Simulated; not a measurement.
# PrNi, r2SCAN +U: a self-consistent calculation at fixed positions

Program: an electronic-structure code (development build), plane waves with its own PAW datasets. The cell is a known structure type with other elements put in, then strained and with its atoms displaced. It was generated, and needn't be a real material.

## Input

Lengths are in Å, energies in eV and positions fractional. Keys for the starting density, mixing and convergence are left out.

```yaml
crystal:
  lattice:
    - [3.463407, -0.001511, -0.006878]
    - [-0.001511, 3.47508, 0.021055]
    - [-0.006878, 0.021055, 3.478578]
  atoms:
    - { symbol: Pr, position: [0.561932, 0.50287, 0.589642], spin: 2.0 }
    - { symbol: Ni, position: [0.029922, 0.029412, 0.01455], spin: -2.0 }
kpoints:
  mp_grid: { grid: [5, 5, 5], shift: [0.5, 0.5, 0.5] }
magnetization:
  spin_polarized: true
scf:
  occupations: { method: cold, width: 0.0938 }
hamiltonian:
  pseudopotentials: { kind: paw }
  xc: r2scan
  hubbard:
    projectors: atomic
    sites:
      - { species: Ni, l: d, u_eff: 6.13 }
      - { species: Pr, l: f, u_eff: 4.39 }
basis:
  ecutwfc: 500
```

## Result

- Free energy: -12791.8740 eV per cell, -6395.9370 eV per atom (its zero depends on the PAW datasets)
- Energy extrapolated to zero smearing: -12791.8739 eV per cell
- Valence electrons: 31
- k-points at the start of the run: 63
- Spin: collinear
- Total spin moment of the cell: about 1.4 μB

Electrons near each atom are the smooth valence density's integral over a sphere (radii in Å: Pr 1.40, Ni 1.38). The spheres may overlap, only waves up to 11 Å⁻¹ are summed, and the values aren't ionic charges. The spin moments are the program's own, from other spheres that don't overlap.

| Atom | Electrons | Spin moment, μB |
|---|---|---|
| Pr 1 | 10.52 | 2.05 |
| Ni 2 | 17.51 | -0.98 |

Long-wave Fourier components of the smooth valence density, as its integral over the cell times exp(-iG·r), in electrons:

| h k l | d, Å | Re | Im |
|---|---|---|---|
| 0 0 1 | 3.478 | 8.86 | 2.27 |
| 0 1 0 | 3.475 | 7.57 | -2.56 |
| 1 0 0 | 3.463 | 8.08 | -0.17 |
| 0 1 1 | 2.473 | 15.1 | -5.53 |
| 1 0 -1 | 2.459 | 16.1 | -0.50 |
| 1 -1 0 | 2.454 | 15.8 | -1.47 |
| 1 1 0 | 2.452 | 14.9 | -5.99 |
| 1 0 1 | 2.449 | 14.0 | -6.53 |
| 0 1 -1 | 2.444 | 15.5 | 0.86 |
| 1 -1 -1 | 2.016 | 8.02 | 0.44 |
| 1 1 1 | 2.010 | 7.98 | -2.63 |
| 1 1 -1 | 1.999 | 7.62 | -3.30 |
| 1 -1 1 | 1.995 | 8.93 | 1.00 |
| 0 0 2 | 1.739 | 9.84 | -3.01 |

This state isn't known to be the ground state. An open f shell has many self-consistent states, and a run often ends in a higher one.
